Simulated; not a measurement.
# Br4S4, r2SCAN: a self-consistent calculation at fixed positions

Program: an electronic-structure code (development build), plane waves with its own PAW datasets. The cell is a known structure type with other elements put in, at an estimated volume, with no exact symmetry. It was generated, and needn't be a real material.

## Input

Lengths are in Å, energies in eV and positions fractional. Keys for the starting density, mixing and convergence are left out.

```yaml
crystal:
  lattice:
    - [-13.57999848, 0.09763979, -0.06755024]
    - [0.03769804, -3.32613004, 2.57397411]
    - [-0.01143344, 3.37744822, 2.64039009]
  atoms:
    - { symbol: Br, position: [0.857999, 0.99228, 0.026276] }
    - { symbol: Br, position: [0.164538, 0.030779, 0.948784] }
    - { symbol: Br, position: [0.654047, 0.510196, 0.581194] }
    - { symbol: Br, position: [0.331545, 0.591378, 0.463003] }
    - { symbol: S, position: [0.95086, 0.170923, 0.436939] }
    - { symbol: S, position: [0.05418, 0.406712, 0.154253] }
    - { symbol: S, position: [0.532436, 0.644487, 0.893205] }
    - { symbol: S, position: [0.445643, 0.933478, 0.727767] }
kpoints:
  mp_grid: { grid: [2, 5, 4], shift: [0.0, 0.0, 0.0] }
magnetization:
  spin_polarized: false
scf:
  occupations: { method: fermi_dirac, width: 0.0843 }
  lower_state_search: "off"
hamiltonian:
  pseudopotentials: { kind: paw }
  xc: r2scan
basis:
  ecutwfc: 500
```

## Result

- Free energy: -14793.9286 eV per cell, -1849.2411 eV per atom (its zero depends on the PAW datasets)
- Energy extrapolated to zero smearing: -14793.9285 eV per cell
- Valence electrons: 52
- k-points at the start of the run: 22
- Spin: not polarised

Electrons near each atom are the smooth valence density's integral over a sphere (radii in Å: Br 1.40, S 1.32). The spheres may overlap, only waves up to 11 Å⁻¹ are summed, and the values aren't ionic charges.

| Atom | Electrons |
|---|---|
| Br 1 | 6.17 |
| Br 2 | 6.08 |
| Br 3 | 6.18 |
| Br 4 | 6.10 |
| S 5 | 5.28 |
| S 6 | 5.23 |
| S 7 | 5.60 |
| S 8 | 5.50 |

Long-wave Fourier components of the smooth valence density, as its integral over the cell times exp(-iG·r), in electrons:

| h k l | d, Å | Re | Im |
|---|---|---|---|
| 1 0 0 | 13.578 | 0.41 | -1.81 |
| 2 0 0 | 6.789 | 7.35 | 1.01 |
| 3 0 0 | 4.526 | -0.46 | 1.81 |
| 0 0 1 | 4.155 | 1.48 | 3.22 |
| 0 1 0 | 4.076 | 0.40 | 1.14 |
| 1 0 1 | 3.974 | 4.34 | -10.5 |
| 1 0 -1 | 3.972 | 5.72 | 9.50 |
| 1 -1 0 | 3.922 | 5.30 | 9.71 |
| 1 1 0 | 3.886 | 7.44 | -11.0 |
| 2 0 1 | 3.546 | 3.22 | -2.80 |
| 2 0 -1 | 3.543 | -0.33 | -4.07 |
| 2 -1 0 | 3.521 | 1.49 | 7.16 |
| 2 1 0 | 3.469 | -1.37 | 4.88 |
| 4 0 0 | 3.395 | -4.88 | 1.40 |

This state isn't known to be the ground state.
